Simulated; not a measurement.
# OsMgBa2O6, PBE +U with spin-orbit coupling: a self-consistent calculation at fixed positions

Program: an electronic-structure code (development build), plane waves with its own PAW datasets. The cell is a known structure type with other elements put in, at an estimated volume. It was generated, and needn't be a real material.

## Input

Lengths are in Å, energies in eV and positions fractional. Keys for the starting density, mixing and convergence are left out.

```yaml
crystal:
  lattice:
    - [0.0, 4.06176264, 4.06176264]
    - [4.06176264, 0.0, 4.06176264]
    - [4.06176264, 4.06176264, 0.0]
  atoms:
    - { symbol: Os, position: [0.0, 0.0, 0.0] }
    - { symbol: Mg, position: [0.5, 0.5, 0.5] }
    - { symbol: Ba, position: [0.25, 0.25, 0.25] }
    - { symbol: Ba, position: [0.75, 0.75, 0.75] }
    - { symbol: O, position: [0.758508459, 0.241491541, 0.241491541] }
    - { symbol: O, position: [0.241491541, 0.758508459, 0.758508459] }
    - { symbol: O, position: [0.241491541, 0.758508459, 0.241491541] }
    - { symbol: O, position: [0.758508459, 0.241491541, 0.758508459] }
    - { symbol: O, position: [0.241491541, 0.241491541, 0.758508459] }
    - { symbol: O, position: [0.758508459, 0.758508459, 0.241491541] }
kpoints:
  mp_grid: { grid: [4, 4, 4], shift: [0.0, 0.0, 0.0] }
magnetization:
  noncollinear: true
  spin_orbit: true
scf:
  occupations: { method: fermi_dirac, width: 0.0125 }
hamiltonian:
  pseudopotentials: { kind: paw_fr }
  xc: pbe
  hubbard:
    projectors: all-electron-ortho-atomic
    sites: [{ species: Os, l: d, u_eff: 3.43 }]
    double_counting: amf
basis:
  ecutwfc: 420
```

## Result

- Free energy: -28658.7343 eV per cell, -2865.8734 eV per atom (its zero depends on the PAW datasets)
- Energy extrapolated to zero smearing: -28658.7343 eV per cell
- Valence electrons: 82
- k-points at the start of the run: 36 (the crystal's symmetry wasn't imposed)
- Spin: spinor wavefunctions, with every site's spin moment under 0.01 μB

Electrons near each atom are the smooth valence density's integral over a sphere (radii in Å: Os 1.40, Mg 1.40, Ba 1.40, O 0.95). The spheres may overlap, only waves up to 11 Å⁻¹ are summed, and the values aren't ionic charges.

| Atom | Electrons |
|---|---|
| Os 1 | 15.48 |
| Mg 2 | 9.54 |
| Ba 3 | 7.41 |
| Ba 4 | 7.41 |
| O 5 | 5.70 |
| O 6 | 5.70 |
| O 7 | 5.70 |
| O 8 | 5.70 |
| O 9 | 5.70 |
| O 10 | 5.70 |

Eigenvalues of the Hubbard occupation matrices (spin and orbital together):

- Os 1 5d: 0.43 0.43 0.44 0.44 0.45 0.45 0.59 0.59 0.95 0.95

Long-wave Fourier components of the smooth valence density, as its integral over the cell times exp(-iG·r), in electrons:

| h k l | d, Å | Re | Im |
|---|---|---|---|
| 0 0 1 | 4.690 | 5.52 | 0.00 |
| 0 1 0 | 4.690 | 5.52 | 0.00 |
| 1 0 0 | 4.690 | 5.52 | 0.00 |
| 1 1 1 | 4.690 | 5.52 | 0.00 |
| 0 1 1 | 4.062 | 18.9 | 0.00 |
| 1 0 1 | 4.062 | 18.9 | 0.00 |
| 1 1 0 | 4.062 | 18.9 | 0.00 |
| 0 1 -1 | 2.872 | 13.0 | 0.00 |
| 1 0 -1 | 2.872 | 13.0 | 0.00 |
| 1 1 2 | 2.872 | 13.0 | 0.00 |
| 1 2 1 | 2.872 | 13.0 | 0.00 |
| 1 -1 0 | 2.872 | 13.0 | 0.00 |
| 2 1 1 | 2.872 | 13.0 | 0.00 |
| 0 1 2 | 2.449 | 0.12 | 0.00 |

A later search on this cell and these settings reached a state 24 meV per atom lower, so the state above isn't the ground state.
